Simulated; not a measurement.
# Ca2Al7Ag2, r2SCAN: a self-consistent calculation at fixed positions

Program: an electronic-structure code (development build), plane waves with its own PAW datasets. The cell is a crystal's, with a point defect. It was generated, and needn't be a real material.

## Input

Lengths are in Å, energies in eV and positions fractional. Keys for the starting density, mixing and convergence are left out.

```yaml
crystal:
  lattice:
    - [2.784578, 4.838085, 0.000781]
    - [-2.786948, 4.839453, -0.048171]
    - [0.078651, -3.269364, 8.823184]
  atoms:
    - { symbol: Ca, position: [0.160741, 0.120585, 0.414474] }
    - { symbol: Ca, position: [0.850349, 0.860359, 0.565633] }
    - { symbol: Al, position: [0.5623, 0.622272, 0.269947] }
    - { symbol: Al, position: [0.085891, 0.548852, 0.244545] }
    - { symbol: Al, position: [0.533827, 0.109226, 0.24427] }
    - { symbol: Al, position: [0.918306, 0.402111, 0.739139] }
    - { symbol: Al, position: [0.503009, 0.393745, 0.736499] }
    - { symbol: Al, position: [0.393546, 0.902014, 0.738626] }
    - { symbol: Al, position: [0.513224, 0.486294, 0.521859] }
    - { symbol: Ag, position: [0.350926, 0.357477, 0.014651] }
    - { symbol: Ag, position: [0.657402, 0.699436, 0.99403] }
kpoints:
  mp_grid: { grid: [4, 4, 2], shift: [0.5, 0.0, 0.5] }
magnetization:
  spin_polarized: false
scf:
  occupations: { method: gaussian, width: 0.0607 }
  lower_state_search: "off"
hamiltonian:
  pseudopotentials: { kind: paw }
  xc: r2scan
basis:
  ecutwfc: 500
```

## Result

- Free energy: -22632.6879 eV per cell, -2057.5171 eV per atom (its zero depends on the PAW datasets)
- Energy extrapolated to zero smearing: -22632.6825 eV per cell
- Valence electrons: 79
- k-points at the start of the run: 16
- Spin: not polarised

Electrons near each atom are the smooth valence density's integral over a sphere (radii in Å: Ca 1.40, Al 1.40, Ag 1.40). The spheres may overlap, only waves up to 11 Å⁻¹ are summed, and the values aren't ionic charges.

| Atom | Electrons |
|---|---|
| Ca 1 | 8.56 |
| Ca 2 | 8.56 |
| Al 3 | 2.11 |
| Al 4 | 2.12 |
| Al 5 | 2.18 |
| Al 6 | 2.21 |
| Al 7 | 2.36 |
| Al 8 | 2.14 |
| Al 9 | 2.38 |
| Ag 10 | 18.08 |
| Ag 11 | 18.10 |

Long-wave Fourier components of the smooth valence density, as its integral over the cell times exp(-iG·r), in electrons:

| h k l | d, Å | Re | Im |
|---|---|---|---|
| 0 0 1 | 8.806 | 16.6 | -1.66 |
| 1 1 -1 | 4.768 | -10.9 | 1.00 |
| 1 0 0 | 4.757 | -14.4 | 0.28 |
| 0 1 0 | 4.733 | -8.77 | 2.77 |
| 0 1 -1 | 4.565 | -16.8 | 2.11 |
| 1 1 0 | 4.529 | -16.6 | 1.79 |
| 1 0 -1 | 4.519 | -16.2 | -0.03 |
| 0 0 2 | 4.403 | 32.2 | -1.53 |
| 1 1 -2 | 3.922 | -27.0 | 4.72 |
| 1 0 1 | 3.917 | -28.7 | 0.49 |
| 0 1 1 | 3.861 | -25.4 | 1.64 |
| 0 1 -2 | 3.601 | -11.5 | 1.37 |
| 1 1 1 | 3.551 | -13.0 | 3.70 |
| 1 0 -2 | 3.546 | -16.2 | 0.22 |

This state isn't known to be the ground state.
